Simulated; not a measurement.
# N3Cl3Sr6, PBE: a self-consistent calculation at fixed positions

Program: an electronic-structure code (development build), plane waves with its own PAW datasets. The cell is a slab in vacuum. It was generated, and needn't be a real material.

## Input

Lengths are in Å, energies in eV and positions fractional. Keys for the starting density, mixing and convergence are left out.

```yaml
crystal:
  lattice:
    - [6.756969, 0.0, 0.0]
    - [1.226706, -7.247593, 0.0]
    - [0.0, 0.0, 22.55597352]
  atoms:
    - { symbol: "N", position: [0.066138, 0.442741, 0.45013467] }
    - { symbol: "N", position: [0.595441, 0.380267, 0.53449494] }
    - { symbol: "N", position: [0.133973, 0.321057, 0.6194891] }
    - { symbol: Cl, position: [0.81245, 0.970636, 0.40595668] }
    - { symbol: Cl, position: [0.326695, 0.915, 0.49106744] }
    - { symbol: Cl, position: [0.856733, 0.855554, 0.57686236] }
    - { symbol: Sr, position: [0.189433, 0.688428, 0.3805109] }
    - { symbol: Sr, position: [0.712707, 0.633559, 0.46498776] }
    - { symbol: Sr, position: [0.235482, 0.565694, 0.55043557] }
    - { symbol: Sr, position: [0.438209, 0.258534, 0.4349787] }
    - { symbol: Sr, position: [0.957418, 0.203613, 0.52096258] }
    - { symbol: Sr, position: [0.485265, 0.133932, 0.60573696] }
kpoints:
  mp_grid: { grid: [3, 3, 1], shift: [0.5, 0.5, 0.0] }
magnetization:
  spin_polarized: false
scf:
  occupations: { method: fermi_dirac }
hamiltonian:
  pseudopotentials: { kind: paw }
  xc: pbe
basis:
  ecutwfc: 420
```

## Result

- Free energy: -25665.6131 eV per cell, -2138.8011 eV per atom (its zero depends on the PAW datasets)
- Energy extrapolated to zero smearing: -25665.4283 eV per cell
- Valence electrons: 96
- k-points at the start of the run: 5
- Spin: not polarised

Electrons near each atom are the smooth valence density's integral over a sphere (radii in Å: N 1.02, Cl 1.28, Sr 1.40). The spheres may overlap, only waves up to 11 Å⁻¹ are summed, and the values aren't ionic charges.

| Atom | Electrons |
|---|---|
| N 1 | 4.59 |
| N 2 | 4.59 |
| N 3 | 4.44 |
| Cl 4 | 6.22 |
| Cl 5 | 6.25 |
| Cl 6 | 6.22 |
| Sr 7 | 8.00 |
| Sr 8 | 8.07 |
| Sr 9 | 8.10 |
| Sr 10 | 8.06 |
| Sr 11 | 8.09 |
| Sr 12 | 8.04 |

Long-wave Fourier components of the smooth valence density, as the integral over the cell of the density times exp(-iG·r), in electrons:

| h k l | d, Å | Re | Im |
|---|---|---|---|
| 0 0 1 | 22.556 | -84.6 | -0.31 |
| 0 0 2 | 11.278 | 56.1 | 0.26 |
| 0 0 3 | 7.519 | -23.2 | -0.05 |
| 0 1 0 | 7.248 | -4.22 | -5.84 |
| 0 1 1 | 6.900 | 13.2 | 7.42 |
| 0 1 -1 | 6.900 | -4.26 | 3.45 |
| 1 0 0 | 6.662 | 1.51 | -6.91 |
| 1 0 1 | 6.389 | -0.84 | 3.33 |
| 1 0 -1 | 6.389 | -1.20 | 6.25 |
| 0 1 2 | 6.097 | -17.2 | -7.22 |
| 0 1 -2 | 6.097 | 6.75 | -1.37 |
| 1 0 2 | 5.736 | -0.74 | 1.65 |
| 1 0 -2 | 5.736 | 0.65 | -1.56 |
| 0 0 4 | 5.639 | -1.56 | 0.09 |

This state isn't known to be the ground state.
